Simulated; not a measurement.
# Cl6K2Mn, PBE: a self-consistent calculation at fixed positions

Program: an electronic-structure code (development build), plane waves with its own PAW datasets. The cell is strained, with displaced atoms. It was generated, and needn't be a real material.

## Input

Lengths are in Å, energies in eV and positions fractional. Keys for the starting density, mixing and convergence are left out.

```yaml
crystal:
  lattice:
    - [0.19, 4.555844, 4.651343]
    - [5.208558, 0.007377, 4.833965]
    - [5.033175, 4.563084, 0.18276]
  atoms:
    - { symbol: Cl, position: [0.757839, 0.235394, 0.234409] }
    - { symbol: Cl, position: [0.208027, 0.749837, 0.256592] }
    - { symbol: Cl, position: [0.237665, 0.779065, 0.71316] }
    - { symbol: Cl, position: [0.720029, 0.228747, 0.773321] }
    - { symbol: Cl, position: [0.207063, 0.236478, 0.790492] }
    - { symbol: Cl, position: [0.753659, 0.760772, 0.252392] }
    - { symbol: K, position: [0.207319, 0.230975, 0.271113] }
    - { symbol: K, position: [0.719999, 0.727112, 0.780851] }
    - { symbol: Mn, position: [0.027762, 0.972511, 0.031505] }
kpoints:
  mp_grid: { grid: [4, 3, 4], shift: [0.5, 0.0, 0.5] }
magnetization:
  spin_polarized: false
scf:
  occupations: { method: fermi_dirac }
  lower_state_search: "off"
hamiltonian:
  pseudopotentials: { kind: paw }
  xc: pbe
basis:
  ecutwfc: 420
```

## Result

- Free energy: -13460.5643 eV per cell, -1495.6183 eV per atom (its zero depends on the PAW datasets)
- Energy extrapolated to zero smearing: -13460.3805 eV per cell
- Valence electrons: 75
- k-points at the start of the run: 24
- Spin: not polarised

Electrons near each atom are the smooth valence density's integral over a sphere (radii in Å: Cl 1.28, K 1.40, Mn 1.40). The spheres may overlap, only waves up to 11 Å⁻¹ are summed, and the values aren't ionic charges.

| Atom | Electrons |
|---|---|
| Cl 1 | 6.21 |
| Cl 2 | 6.56 |
| Cl 3 | 6.17 |
| Cl 4 | 6.16 |
| Cl 5 | 6.29 |
| Cl 6 | 6.22 |
| K 7 | 7.83 |
| K 8 | 7.81 |
| Mn 9 | 15.39 |

Long-wave Fourier components of the smooth valence density, as the integral over the cell of the density times exp(-iG·r), in electrons:

| h k l | d, Å | Re | Im |
|---|---|---|---|
| 1 1 1 | 5.598 | 13.6 | -2.41 |
| 0 1 0 | 5.587 | 16.0 | 2.10 |
| 0 0 1 | 5.334 | 14.4 | -2.82 |
| 1 0 0 | 5.324 | 16.1 | -1.60 |
| 0 1 1 | 5.015 | 9.70 | -2.87 |
| 1 1 0 | 4.642 | 10.3 | -3.43 |
| 1 0 1 | 4.556 | 8.64 | -5.09 |
| 1 2 1 | 3.542 | 13.4 | 4.83 |
| 1 1 2 | 3.377 | 13.3 | -8.34 |
| 1 -1 0 | 3.367 | 13.4 | -3.57 |
| 1 0 -1 | 3.285 | 13.1 | 6.13 |
| 0 1 -1 | 3.252 | 12.6 | 3.18 |
| 2 1 1 | 3.251 | 12.9 | -2.55 |
| 1 2 2 | 3.042 | 10.9 | -2.41 |

This state isn't known to be the ground state. Spin polarisation was switched off, and a magnetic state may lie much lower.
